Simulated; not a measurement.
# Tl2Sn2Bi, PBE: a self-consistent calculation at fixed positions

Program: an electronic-structure code (development build), plane waves with its own PAW datasets. The cell is a crystal's, with a point defect. It was generated, and needn't be a real material.

## Input

Lengths are in Å, energies in eV and positions fractional. Keys for the starting density, mixing and convergence are left out.

```yaml
crystal:
  lattice:
    - [5.649947, 0.111315, 0.022134]
    - [0.111315, 5.173535, -0.012337]
    - [0.018943, -0.010558, 4.587083]
  atoms:
    - { symbol: Tl, position: [0.498642, 0.499473, 0.005222] }
    - { symbol: Sn, position: [0.99954, 0.493785, 0.519882] }
    - { symbol: Sn, position: [0.500792, 0.996369, 0.4868] }
    - { symbol: Tl, position: [0.006781, 0.997504, 0.983086] }
    - { symbol: Bi, position: [0.398568, 0.513757, 0.498437] }
kpoints:
  mp_grid: { grid: [3, 4, 4], shift: [0.5, 0.0, 0.5] }
magnetization:
  spin_polarized: false
scf:
  occupations: { method: fermi_dirac }
  lower_state_search: "off"
hamiltonian:
  pseudopotentials: { kind: paw }
  xc: pbe
basis:
  ecutwfc: 420
```

## Result

- Free energy: -47322.8532 eV per cell, -9464.5706 eV per atom (its zero depends on the PAW datasets)
- Energy extrapolated to zero smearing: -47322.8013 eV per cell
- Valence electrons: 69
- k-points at the start of the run: 24
- Spin: not polarised

Electrons near each atom are the smooth valence density's integral over a sphere (radii in Å: Tl 1.40, Sn 1.40, Bi 1.40). The spheres may overlap, only waves up to 11 Å⁻¹ are summed, and the values aren't ionic charges.

| Atom | Electrons |
|---|---|
| Tl 1 | 11.83 |
| Sn 2 | 12.54 |
| Sn 3 | 12.37 |
| Tl 4 | 11.21 |
| Bi 5 | 13.88 |

Long-wave Fourier components of the smooth valence density, as its integral over the cell times exp(-iG·r), in electrons:

| h k l | d, Å | Re | Im |
|---|---|---|---|
| 1 0 0 | 5.646 | -9.73 | -7.64 |
| 0 1 0 | 5.170 | -11.6 | 0.94 |
| 0 0 1 | 4.587 | -13.2 | 1.05 |
| 1 1 0 | 3.894 | 6.17 | 4.47 |
| 1 -1 0 | 3.737 | 4.88 | 6.54 |
| 1 0 1 | 3.575 | 7.47 | 8.18 |
| 1 0 -1 | 3.546 | 7.47 | 1.89 |
| 0 1 -1 | 3.440 | 8.89 | 0.18 |
| 0 1 1 | 3.423 | 8.96 | -1.22 |
| 1 1 1 | 2.971 | 23.0 | -3.63 |
| 1 1 -1 | 2.966 | 22.8 | -3.81 |
| 1 -1 1 | 2.910 | 23.3 | -5.84 |
| 1 -1 -1 | 2.885 | 23.0 | -5.98 |
| 2 0 0 | 2.823 | 30.4 | 6.63 |

This state isn't known to be the ground state.
